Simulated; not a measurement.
# Ga, PBE: a self-consistent calculation at fixed positions

Program: an electronic-structure code (development build), plane waves with its own PAW datasets. The cell matches entry 9012723 of the Crystallography Open Database, at 1.034 times its volume per atom.

## Input

Lengths are in Å, energies in eV and positions fractional. Keys for the starting density, mixing and convergence are left out.

```yaml
crystal:
  lattice:
    - [0.0, 2.839234, 0.0]
    - [2.839234, 0.0, 0.0]
    - [1.419617, 1.419617, -2.253794]
  atoms:
    - { symbol: Ga, position: [0.0, 0.0, 0.0] }
kpoints:
  mp_grid: { grid: [7, 7, 8], shift: [0.0, 0.0, 0.0] }
magnetization:
  spin_polarized: false
scf:
  occupations: { method: fermi_dirac }
  lower_state_search: "off"
hamiltonian:
  pseudopotentials: { kind: paw }
  xc: pbe
basis:
  ecutwfc: 420
```

## Result

- Free energy: -3782.9856 eV per cell, -3782.9856 eV per atom (its zero depends on the PAW datasets)
- Energy extrapolated to zero smearing: -3782.9783 eV per cell
- Valence electrons: 13
- k-points at the start of the run: 116
- Spin: not polarised

Electrons near each atom are the smooth valence density's integral over a sphere (radii in Å: Ga 1.40). The spheres may overlap, only waves up to 11 Å⁻¹ are summed, and the values aren't ionic charges.

| Atom | Electrons |
|---|---|
| Ga 1 | 11.89 |

Long-wave Fourier components of the smooth valence density, as its integral over the cell times exp(-iG·r), in electrons:

| h k l | d, Å | Re | Im |
|---|---|---|---|
| 0 1 0 | 2.402 | 7.90 | 0.00 |
| 1 0 0 | 2.402 | 7.90 | 0.00 |
| 0 1 1 | 2.402 | 7.90 | 0.00 |
| 1 0 1 | 2.402 | 7.90 | 0.00 |
| 0 0 1 | 2.254 | 7.57 | 0.00 |
| 1 1 1 | 2.008 | 6.93 | 0.00 |
| 1 -1 0 | 2.008 | 6.93 | 0.00 |
| 1 1 0 | 1.499 | 5.38 | 0.00 |
| 1 -1 1 | 1.499 | 5.38 | 0.00 |
| 1 -1 -1 | 1.499 | 5.38 | 0.00 |
| 1 1 2 | 1.499 | 5.38 | 0.00 |
| 0 2 1 | 1.420 | 5.08 | 0.00 |
| 2 0 1 | 1.420 | 5.08 | 0.00 |
| 0 1 -1 | 1.328 | 4.70 | 0.00 |

This state isn't known to be the ground state.
